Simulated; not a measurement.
# La2Ca2Ge2, r2SCAN: a self-consistent calculation at fixed positions

Program: an electronic-structure code (development build), plane waves with its own PAW datasets. The cell is a known structure type with other elements put in, at an estimated volume. It was generated, and needn't be a real material.

## Input

Lengths are in Å, energies in eV and positions fractional. Keys for the starting density, mixing and convergence are left out.

```yaml
crystal:
  lattice:
    - [4.634429, 0.0, 0.0]
    - [-2.317215, 4.013538, 0.0]
    - [0.0, 0.0, 8.475854]
  atoms:
    - { symbol: La, position: [0.0, 0.0, 0.0096] }
    - { symbol: La, position: [0.0, 0.0, 0.5096] }
    - { symbol: Ca, position: [0.3333, 0.6667, 0.25] }
    - { symbol: Ca, position: [0.6666, 0.3333, 0.75] }
    - { symbol: Ge, position: [0.3333, 0.6667, 0.7773] }
    - { symbol: Ge, position: [0.6666, 0.3333, 0.2773] }
kpoints:
  mp_grid: { grid: [5, 5, 2], shift: [0.0, 0.0, 0.5] }
magnetization:
  spin_polarized: false
scf:
  occupations: { method: methfessel_paxton, width: 0.1892 }
  lower_state_search: "off"
hamiltonian:
  pseudopotentials: { kind: paw }
  xc: r2scan
basis:
  ecutwfc: 500
```

## Result

- Free energy: -24780.8365 eV per cell, -4130.1394 eV per atom (its zero depends on the PAW datasets)
- Energy extrapolated to zero smearing: -24780.8336 eV per cell
- Valence electrons: 70
- k-points at the start of the run: 15
- Spin: not polarised

Electrons near each atom are the smooth valence density's integral over a sphere (radii in Å: La 1.40, Ca 1.40, Ge 1.40). The spheres may overlap, only waves up to 11 Å⁻¹ are summed, and the values aren't ionic charges.

| Atom | Electrons |
|---|---|
| La 1 | 8.17 |
| La 2 | 8.17 |
| Ca 3 | 8.71 |
| Ca 4 | 8.71 |
| Ge 5 | 13.14 |
| Ge 6 | 13.14 |

Long-wave Fourier components of the smooth valence density, as its integral over the cell times exp(-iG·r), in electrons:

| h k l | d, Å | Re | Im |
|---|---|---|---|
| 0 0 2 | 4.238 | -23.7 | 6.37 |
| 0 1 0 | 4.013 | -6.28 | 0.00 |
| 1 0 0 | 4.013 | -6.29 | -0.01 |
| 1 -1 0 | 4.013 | -6.29 | -0.01 |
| 0 1 1 | 3.627 | -7.33 | 3.17 |
| 0 1 -1 | 3.627 | 7.33 | 3.17 |
| 1 0 1 | 3.627 | 7.33 | -3.17 |
| 1 0 -1 | 3.627 | -7.33 | -3.17 |
| 1 -1 1 | 3.627 | -7.33 | 3.17 |
| 1 -1 -1 | 3.627 | 7.33 | 3.17 |
| 0 1 2 | 2.914 | 21.8 | -4.10 |
| 0 1 -2 | 2.914 | 21.8 | 4.10 |
| 1 0 2 | 2.914 | 21.8 | -4.10 |
| 1 0 -2 | 2.914 | 21.8 | 4.11 |

This state isn't known to be the ground state.
